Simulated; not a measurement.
# As4Nd2Ni4, r2SCAN: a self-consistent calculation at fixed positions

Program: an electronic-structure code (development build), plane waves with its own PAW datasets. The cell matches entry 1540174 of the Crystallography Open Database, at 0.976 times its volume per atom.

## Input

Lengths are in Å, energies in eV and positions fractional. Keys for the starting density, mixing and convergence are left out.

```yaml
crystal:
  lattice:
    - [4.014213, 0.0, 0.0]
    - [0.0, 4.014213, 0.0]
    - [0.0, 0.0, 9.780118]
  atoms:
    - { symbol: As, position: [0.75, 0.25, 0.5] }
    - { symbol: As, position: [0.25, 0.75, 0.5] }
    - { symbol: As, position: [0.25, 0.25, 0.8764] }
    - { symbol: As, position: [0.75, 0.75, 0.1236] }
    - { symbol: Nd, position: [0.25, 0.25, 0.2423] }
    - { symbol: Nd, position: [0.75, 0.75, 0.7577] }
    - { symbol: Ni, position: [0.75, 0.25, 0.0] }
    - { symbol: Ni, position: [0.25, 0.75, 0.0] }
    - { symbol: Ni, position: [0.25, 0.25, 0.6261] }
    - { symbol: Ni, position: [0.75, 0.75, 0.3739] }
kpoints:
  mp_grid: { grid: [5, 5, 2], shift: [0.0, 0.0, 0.5] }
magnetization:
  spin_polarized: false
scf:
  occupations: { method: fermi_dirac }
  lower_state_search: standard
hamiltonian:
  pseudopotentials: { kind: paw }
  xc: r2scan
basis:
  ecutwfc: 500
```

## Result

- Free energy: -57532.8955 eV per cell, -5753.2896 eV per atom (its zero depends on the PAW datasets)
- Energy extrapolated to zero smearing: -57532.4998 eV per cell
- Valence electrons: 160
- k-points at the start of the run: 25 (the crystal's symmetry wasn't imposed)
- Spin: not polarised

Electrons near each atom are the smooth valence density's integral over a sphere (radii in Å: As 1.40, Nd 1.40, Ni 1.38). The spheres may overlap, only waves up to 11 Å⁻¹ are summed, and the values aren't ionic charges.

| Atom | Electrons |
|---|---|
| As 1 | 14.39 |
| As 2 | 14.39 |
| As 3 | 14.52 |
| As 4 | 14.52 |
| Nd 5 | 11.61 |
| Nd 6 | 11.61 |
| Ni 7 | 18.01 |
| Ni 8 | 18.00 |
| Ni 9 | 18.12 |
| Ni 10 | 18.12 |

Long-wave Fourier components of the smooth valence density, as its integral over the cell times exp(-iG·r), in electrons:

| h k l | d, Å | Re | Im |
|---|---|---|---|
| 0 0 1 | 9.780 | 3.48 | 0.00 |
| 0 0 2 | 4.890 | 37.2 | 0.00 |
| 0 1 1 | 3.714 | 20.8 | 0.00 |
| 0 1 -1 | 3.714 | -20.8 | 0.00 |
| 1 0 1 | 3.714 | 20.8 | 0.00 |
| 1 0 -1 | 3.714 | -20.8 | 0.00 |
| 0 0 3 | 3.260 | 10.9 | 0.00 |
| 0 1 2 | 3.103 | -8.55 | 0.00 |
| 0 1 -2 | 3.103 | 8.55 | 0.00 |
| 1 0 2 | 3.103 | -8.55 | 0.00 |
| 1 0 -2 | 3.103 | 8.55 | 0.00 |
| 1 1 0 | 2.838 | -12.0 | 0.00 |
| 1 -1 0 | 2.838 | 12.0 | 0.00 |
| 1 1 1 | 2.726 | 11.5 | 0.00 |

This state isn't known to be the ground state.
